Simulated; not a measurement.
# RbGdS2, PBE: a self-consistent calculation at fixed positions

Program: an electronic-structure code (development build), plane waves with its own PAW datasets. The cell is strained, with displaced atoms. It was generated, and needn't be a real material.

## Input

Lengths are in Å, energies in eV and positions fractional. Keys for the starting density, mixing and convergence are left out.

```yaml
crystal:
  lattice:
    - [4.154045, 0.099946, -0.007775]
    - [-1.990466, 3.469483, 0.035219]
    - [-2.062638, 1.190508, 7.589581]
  atoms:
    - { symbol: Rb, position: [0.993712, 0.997573, 0.994903] }
    - { symbol: Gd, position: [0.507637, 0.48838, 0.497146] }
    - { symbol: S, position: [0.242054, 0.770506, 0.695157] }
    - { symbol: S, position: [0.736621, 0.212402, 0.302068] }
kpoints:
  mp_grid: { grid: [5, 5, 3], shift: [0.5, 0.5, 0.0] }
magnetization:
  spin_polarized: false
scf:
  occupations: { method: fermi_dirac }
  lower_state_search: "off"
hamiltonian:
  pseudopotentials: { kind: paw }
  xc: pbe
basis:
  ecutwfc: 420
```

## Result

- Free energy: -14403.6043 eV per cell, -3600.9011 eV per atom (its zero depends on the PAW datasets)
- Energy extrapolated to zero smearing: -14403.1911 eV per cell
- Valence electrons: 39
- k-points at the start of the run: 38
- Spin: not polarised

Electrons near each atom are the smooth valence density's integral over a sphere (radii in Å: Rb 1.40, Gd 1.40, S 1.32). The spheres may overlap, only waves up to 11 Å⁻¹ are summed, and the values aren't ionic charges.

| Atom | Electrons |
|---|---|
| Rb 1 | 7.49 |
| Gd 2 | 15.80 |
| S 3 | 5.35 |
| S 4 | 5.36 |

Long-wave Fourier components of the smooth valence density, as its integral over the cell times exp(-iG·r), in electrons:

| h k l | d, Å | Re | Im |
|---|---|---|---|
| 0 0 1 | 7.574 | -12.0 | -0.07 |
| 0 0 2 | 3.787 | 11.9 | 0.68 |
| 1 0 0 | 3.610 | -7.01 | 0.78 |
| 1 0 -1 | 3.472 | 10.3 | -1.11 |
| 1 -1 -1 | 3.466 | -5.47 | 1.60 |
| 0 1 0 | 3.465 | -5.47 | -0.71 |
| 0 1 1 | 3.376 | 9.87 | 0.88 |
| 1 -1 0 | 3.333 | 9.80 | -1.36 |
| 1 0 1 | 3.080 | 20.4 | 0.39 |
| 1 -1 -2 | 2.997 | 19.2 | -1.81 |
| 0 1 -1 | 2.966 | 19.1 | 0.71 |
| 1 0 -2 | 2.840 | -3.03 | 0.91 |
| 0 1 2 | 2.805 | -3.85 | -0.62 |
| 1 -1 1 | 2.756 | -3.82 | 1.27 |

This state isn't known to be the ground state.
